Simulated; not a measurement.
# Si2Cu2Pr2, PBE: a self-consistent calculation at fixed positions

Program: an electronic-structure code (development build), plane waves with its own PAW datasets. The cell matches entry 1542214 of the Crystallography Open Database, at 0.990 times its volume per atom.

## Input

Lengths are in Å, energies in eV and positions fractional. Keys for the starting density, mixing and convergence are left out.

```yaml
crystal:
  lattice:
    - [4.20735, 0.0, 0.0]
    - [-2.103675, 3.643673, 0.0]
    - [0.0, 0.0, 7.88056]
  atoms:
    - { symbol: Si, position: [0.3333, 0.6667, 0.75] }
    - { symbol: Si, position: [0.6666, 0.3333, 0.25] }
    - { symbol: Cu, position: [0.3333, 0.6667, 0.25] }
    - { symbol: Cu, position: [0.6666, 0.3333, 0.75] }
    - { symbol: Pr, position: [0.0, 0.0, 0.0] }
    - { symbol: Pr, position: [0.0, 0.0, 0.5] }
kpoints:
  mp_grid: { grid: [5, 5, 3], shift: [0.0, 0.0, 0.0] }
magnetization:
  spin_polarized: false
scf:
  occupations: { method: fermi_dirac }
  lower_state_search: "off"
hamiltonian:
  pseudopotentials: { kind: paw }
  xc: pbe
basis:
  ecutwfc: 420
```

## Result

- Free energy: -28393.6387 eV per cell, -4732.2731 eV per atom (its zero depends on the PAW datasets)
- Energy extrapolated to zero smearing: -28393.1806 eV per cell
- Valence electrons: 72
- k-points at the start of the run: 18
- Spin: not polarised

Electrons near each atom are the smooth valence density's integral over a sphere (radii in Å: Si 1.40, Cu 1.40, Pr 1.40). The spheres may overlap, only waves up to 11 Å⁻¹ are summed, and the values aren't ionic charges.

| Atom | Electrons |
|---|---|
| Si 1 | 3.45 |
| Si 2 | 3.45 |
| Cu 3 | 18.71 |
| Cu 4 | 18.71 |
| Pr 5 | 10.43 |
| Pr 6 | 10.43 |

Long-wave Fourier components of the smooth valence density, as its integral over the cell times exp(-iG·r), in electrons:

| h k l | d, Å | Re | Im |
|---|---|---|---|
| 0 0 2 | 3.940 | -20.8 | 0.00 |
| 0 1 0 | 3.644 | -3.31 | 0.00 |
| 1 0 0 | 3.644 | -3.32 | -0.01 |
| 1 -1 0 | 3.644 | -3.32 | -0.01 |
| 0 1 1 | 3.307 | 23.8 | 0.00 |
| 0 1 -1 | 3.307 | -23.8 | 0.00 |
| 1 0 1 | 3.307 | -23.8 | -0.01 |
| 1 0 -1 | 3.307 | 23.8 | 0.01 |
| 1 -1 1 | 3.307 | 23.8 | 0.01 |
| 1 -1 -1 | 3.307 | -23.8 | -0.01 |
| 0 1 2 | 2.675 | 23.7 | 0.00 |
| 0 1 -2 | 2.675 | 23.7 | 0.00 |
| 1 0 2 | 2.675 | 23.7 | 0.00 |
| 1 0 -2 | 2.675 | 23.7 | 0.00 |

This state isn't known to be the ground state.
